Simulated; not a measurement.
# Lu4Ge4Mn4, PBE: a self-consistent calculation at fixed positions

Program: an electronic-structure code (development build), plane waves with its own PAW datasets. The cell is a known structure type with other elements put in, then strained and with its atoms displaced. It was generated, and needn't be a real material.

## Input

Lengths are in Å, energies in eV and positions fractional. Keys for the starting density, mixing and convergence are left out.

```yaml
crystal:
  lattice:
    - [6.662159, 0.01896, -0.005447]
    - [0.011015, 3.864107, -0.002682]
    - [-0.006261, -0.005306, 7.644132]
  atoms:
    - { symbol: Lu, position: [0.032898, 0.193526, 0.677133] }
    - { symbol: Lu, position: [0.471338, 0.788864, 0.178634] }
    - { symbol: Lu, position: [0.517799, 0.281703, 0.843594] }
    - { symbol: Lu, position: [0.978999, 0.764622, 0.296587] }
    - { symbol: Ge, position: [0.276324, 0.261405, 0.35324] }
    - { symbol: Ge, position: [0.247551, 0.757438, 0.86842] }
    - { symbol: Ge, position: [0.763126, 0.209435, 0.129225] }
    - { symbol: Ge, position: [0.724193, 0.722567, 0.617594] }
    - { symbol: Mn, position: [0.126878, 0.236617, 0.054391] }
    - { symbol: Mn, position: [0.359687, 0.700484, 0.568742] }
    - { symbol: Mn, position: [0.653305, 0.176773, 0.443002] }
    - { symbol: Mn, position: [0.854321, 0.755346, 0.93005] }
kpoints:
  mp_grid: { grid: [3, 5, 3], shift: [0.5, 0.5, 0.0] }
magnetization:
  spin_polarized: false
scf:
  occupations: { method: fermi_dirac }
  lower_state_search: "off"
hamiltonian:
  pseudopotentials: { kind: paw }
  xc: pbe
basis:
  ecutwfc: 420
```

## Result

- Free energy: -91707.2841 eV per cell, -7642.2737 eV per atom (its zero depends on the PAW datasets)
- Energy extrapolated to zero smearing: -91707.0160 eV per cell
- Valence electrons: 216
- k-points at the start of the run: 23
- Spin: not polarised

Electrons near each atom are the smooth valence density's integral over a sphere (radii in Å: Lu 1.40, Ge 1.40, Mn 1.40). The spheres may overlap, only waves up to 11 Å⁻¹ are summed, and the values aren't ionic charges.

| Atom | Electrons |
|---|---|
| Lu 1 | 23.06 |
| Lu 2 | 23.23 |
| Lu 3 | 23.20 |
| Lu 4 | 23.13 |
| Ge 5 | 13.40 |
| Ge 6 | 13.53 |
| Ge 7 | 13.56 |
| Ge 8 | 13.46 |
| Mn 9 | 14.76 |
| Mn 10 | 14.65 |
| Mn 11 | 14.75 |
| Mn 12 | 14.66 |

Long-wave Fourier components of the smooth valence density, as its integral over the cell times exp(-iG·r), in electrons:

| h k l | d, Å | Re | Im |
|---|---|---|---|
| 0 0 1 | 7.644 | 6.34 | -2.28 |
| 1 0 0 | 6.662 | -1.72 | -1.51 |
| 1 0 -1 | 5.026 | -4.42 | 0.06 |
| 1 0 1 | 5.018 | -0.92 | -2.16 |
| 0 1 0 | 3.864 | 13.2 | 1.87 |
| 0 0 2 | 3.822 | -17.7 | -1.89 |
| 0 1 -1 | 3.450 | -17.5 | 6.76 |
| 0 1 1 | 3.447 | 17.9 | -10.4 |
| 1 1 0 | 3.351 | 6.96 | 4.19 |
| 1 -1 0 | 3.334 | 9.05 | 6.21 |
| 2 0 0 | 3.331 | 20.1 | 1.40 |
| 1 0 -2 | 3.318 | -13.9 | 12.3 |
| 1 0 2 | 3.313 | 0.76 | 0.28 |
| 1 1 -1 | 3.071 | -7.67 | -11.7 |

This state isn't known to be the ground state.
